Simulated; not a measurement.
# Cu2O4Rb2, HSE06: a self-consistent calculation at fixed positions

Program: an electronic-structure code (development build), plane waves with its own PAW datasets. The cell is strained, with displaced atoms. It was generated, and needn't be a real material.

## Input

Lengths are in Å, energies in eV and positions fractional. Keys for the starting density, mixing and convergence are left out.

```yaml
crystal:
  lattice:
    - [4.953783, -0.024953, -0.017934]
    - [2.508265, -6.087191, -0.125525]
    - [0.020373, -0.10531, -5.566693]
  atoms:
    - { symbol: Cu, position: [0.001579, 0.000822, 0.747209] }
    - { symbol: Cu, position: [0.001097, 0.990444, 0.259191] }
    - { symbol: O, position: [0.124575, 0.783557, 0.001758] }
    - { symbol: O, position: [0.903117, 0.195897, 0.503484] }
    - { symbol: O, position: [0.894936, 0.203049, 0.995103] }
    - { symbol: O, position: [0.100958, 0.785294, 0.493086] }
    - { symbol: Rb, position: [0.323252, 0.360069, 0.750474] }
    - { symbol: Rb, position: [0.683015, 0.616342, 0.252874] }
kpoints:
  mp_grid: { grid: [3, 2, 2], shift: [0, 0, 0] }
magnetization:
  spin_polarized: false
scf:
  occupations: { method: fermi_dirac }
hamiltonian:
  pseudopotentials: { kind: paw }
  xc: hse06
basis:
  ecutwfc: 420
```

## Result

The hybrid ran on the mesh above. Its free energy and density were then corrected to a 4×3×3 mesh, by adding the change that a PBE run showed between the two meshes.

- Free energy: -22053.6482 eV per cell, -2756.7060 eV per atom (its zero depends on the PAW datasets)
- Valence electrons: 80
- k-points at the start of the run: 8
- Spin: not polarised

Electrons near each atom are the smooth valence density's integral over a sphere (radii in Å: Cu 1.40, O 0.95, Rb 1.40). The spheres may overlap, only waves up to 11 Å⁻¹ are summed, and the values aren't ionic charges.

| Atom | Electrons |
|---|---|
| Cu 1 | 19.55 |
| Cu 2 | 19.54 |
| O 3 | 5.58 |
| O 4 | 5.67 |
| O 5 | 5.60 |
| O 6 | 5.64 |
| Rb 7 | 7.47 |
| Rb 8 | 7.46 |

Long-wave Fourier components of the smooth valence density, as the integral over the cell of the density times exp(-iG·r), in electrons:

| h k l | d, Å | Re | Im |
|---|---|---|---|
| 0 1 0 | 6.071 | 31.0 | 0.55 |
| 0 0 1 | 5.564 | -1.36 | 0.02 |
| 1 1 0 | 4.603 | 46.3 | 0.60 |
| 1 0 0 | 4.571 | 44.9 | -0.79 |
| 0 1 1 | 4.182 | 8.56 | 0.51 |
| 0 1 -1 | 4.026 | -11.2 | -0.87 |
| 1 1 1 | 3.583 | -8.87 | -0.93 |
| 1 0 -1 | 3.545 | -10.6 | -0.29 |
| 1 0 1 | 3.518 | 7.06 | -0.61 |
| 1 1 -1 | 3.510 | 7.31 | 0.00 |
| 1 2 0 | 3.150 | 30.7 | 1.95 |
| 1 -1 0 | 3.119 | 30.2 | -1.17 |
| 0 2 0 | 3.036 | 12.6 | -0.07 |
| 1 2 1 | 2.782 | 4.46 | 0.68 |

This state isn't known to be the ground state.
